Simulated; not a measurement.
# RhY, PBE: a self-consistent calculation at fixed positions

Program: an electronic-structure code (development build), plane waves with its own PAW datasets. The system is an isolated atom, molecule or cluster in a periodic box.

## Input

Lengths are in Å, energies in eV and positions fractional. Keys for the starting density, mixing and convergence are left out.

```yaml
crystal:
  lattice:
    - [11.333615, 0.0, 0.0]
    - [0.0, 9.331605, 0.0]
    - [0.0, 0.0, 8.02627]
  atoms:
    - { symbol: Rh, position: [0.970819, 0.844354, 0.234493] }
    - { symbol: "Y", position: [0.651447, 0.717276, 0.081031] }
kpoints:
  mp_grid: { grid: [1, 1, 1], shift: [0.0, 0.0, 0.0] }
magnetization:
  spin_polarized: false
scf:
  occupations: { method: fermi_dirac }
  lower_state_search: "off"
hamiltonian:
  pseudopotentials: { kind: paw }
  xc: pbe
basis:
  ecutwfc: 420
```

## Result

- Free energy: -10242.4088 eV per cell, -5121.2044 eV per atom (its zero depends on the PAW datasets)
- Energy extrapolated to zero smearing: -10242.1546 eV per cell
- Valence electrons: 28
- k-points at the start of the run: 1
- Spin: not polarised

Electrons near each atom are the smooth valence density's integral over a sphere (radii in Å: Rh 1.40, Y 1.40). The spheres may overlap, only waves up to 11 Å⁻¹ are summed, and the values aren't ionic charges.

| Atom | Electrons |
|---|---|
| Rh 1 | 15.75 |
| Y 2 | 8.60 |

Long-wave Fourier components of the smooth valence density, as its integral over the cell times exp(-iG·r), in electrons:

| h k l | d, Å | Re | Im |
|---|---|---|---|
| 1 0 0 | 11.334 | 10.5 | 11.3 |
| 0 1 0 | 9.332 | 7.09 | 23.0 |
| 0 0 1 | 8.026 | 9.71 | -20.4 |
| 1 1 0 | 7.204 | -0.07 | 7.78 |
| 1 -1 0 | 7.204 | 19.3 | -7.53 |
| 1 0 1 | 6.550 | 3.47 | -6.02 |
| 1 0 -1 | 6.550 | -9.25 | 19.1 |
| 0 1 1 | 6.085 | 15.9 | 0.97 |
| 0 1 -1 | 6.085 | -17.2 | 16.0 |
| 2 0 0 | 5.667 | 11.0 | -2.37 |
| 1 1 1 | 5.361 | 6.25 | -6.78 |
| 1 1 -1 | 5.361 | -14.7 | -0.75 |
| 1 -1 1 | 5.361 | -1.33 | -12.0 |
| 1 -1 -1 | 5.361 | 16.2 | 15.6 |

This state isn't known to be the ground state.
